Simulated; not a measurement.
# La9Tl3, r2SCAN: a self-consistent calculation at fixed positions

Program: an electronic-structure code (development build), plane waves with its own PAW datasets. The cell is a slab in vacuum. It was generated, and needn't be a real material.

## Input

Lengths are in Å, energies in eV and positions fractional. Keys for the starting density, mixing and convergence are left out.

```yaml
crystal:
  lattice:
    - [5.083735, 0.0, 0.0]
    - [0.888273, -11.762552, 0.0]
    - [0.0, 0.0, 22.85748435]
  atoms:
    - { symbol: La, position: [0.493658, 0.602974, 0.37238648] }
    - { symbol: La, position: [0.486548, 0.992708, 0.47166299] }
    - { symbol: La, position: [0.489446, 0.388529, 0.57434873] }
    - { symbol: La, position: [0.492407, 0.295219, 0.42138227] }
    - { symbol: La, position: [0.506048, 0.689852, 0.52553452] }
    - { symbol: La, position: [0.489708, 0.081042, 0.62813056] }
    - { symbol: La, position: [0.992895, 0.801963, 0.42007765] }
    - { symbol: La, position: [0.997111, 0.199731, 0.52423427] }
    - { symbol: La, position: [0.00264, 0.587751, 0.62746111] }
    - { symbol: Tl, position: [0.001055, 0.100033, 0.37186944] }
    - { symbol: Tl, position: [0.997173, 0.497821, 0.47476666] }
    - { symbol: Tl, position: [0.996424, 0.894273, 0.57866513] }
kpoints:
  mp_grid: { grid: [4, 2, 1], shift: [0.0, 0.0, 0.0] }
magnetization:
  spin_polarized: false
scf:
  occupations: { method: fermi_dirac }
  lower_state_search: "off"
hamiltonian:
  pseudopotentials: { kind: paw }
  xc: r2scan
efield:
  axis: 3
  dipole_correction: true
basis:
  ecutwfc: 500
```

## Result

- Free energy: -90753.8556 eV per cell, -7562.8213 eV per atom (its zero depends on the PAW datasets)
- Energy extrapolated to zero smearing: -90753.5128 eV per cell
- Valence electrons: 138
- k-points at the start of the run: 6
- Spin: not polarised

Electrons near each atom are the smooth valence density's integral over a sphere (radii in Å: La 1.40, Tl 1.40). The spheres may overlap, only waves up to 11 Å⁻¹ are summed, and the values aren't ionic charges.

| Atom | Electrons |
|---|---|
| La 1 | 8.16 |
| La 2 | 8.21 |
| La 3 | 8.23 |
| La 4 | 8.16 |
| La 5 | 8.20 |
| La 6 | 8.12 |
| La 7 | 8.21 |
| La 8 | 8.24 |
| La 9 | 8.15 |
| Tl 10 | 11.25 |
| Tl 11 | 11.32 |
| Tl 12 | 11.29 |

Long-wave Fourier components of the smooth valence density, as its integral over the cell times exp(-iG·r), in electrons:

| h k l | d, Å | Re | Im |
|---|---|---|---|
| 0 0 1 | 22.858 | -116 | -1.45 |
| 0 1 0 | 11.763 | 1.80 | 0.17 |
| 0 0 2 | 11.429 | 63.2 | 1.86 |
| 0 1 1 | 10.459 | -2.48 | -0.73 |
| 0 1 -1 | 10.459 | 1.23 | 0.14 |
| 0 1 2 | 8.197 | 0.59 | 0.51 |
| 0 1 -2 | 8.197 | -5.21 | 0.45 |
| 0 0 3 | 7.619 | -9.91 | -0.80 |
| 0 1 3 | 6.395 | 2.91 | 1.03 |
| 0 1 -3 | 6.395 | 8.08 | -1.74 |
| 0 2 0 | 5.881 | 10.6 | -13.4 |
| 0 0 4 | 5.714 | -19.9 | -1.07 |
| 0 2 1 | 5.696 | -13.1 | 11.3 |
| 0 2 -1 | 5.696 | -2.02 | 2.32 |

This state isn't known to be the ground state.
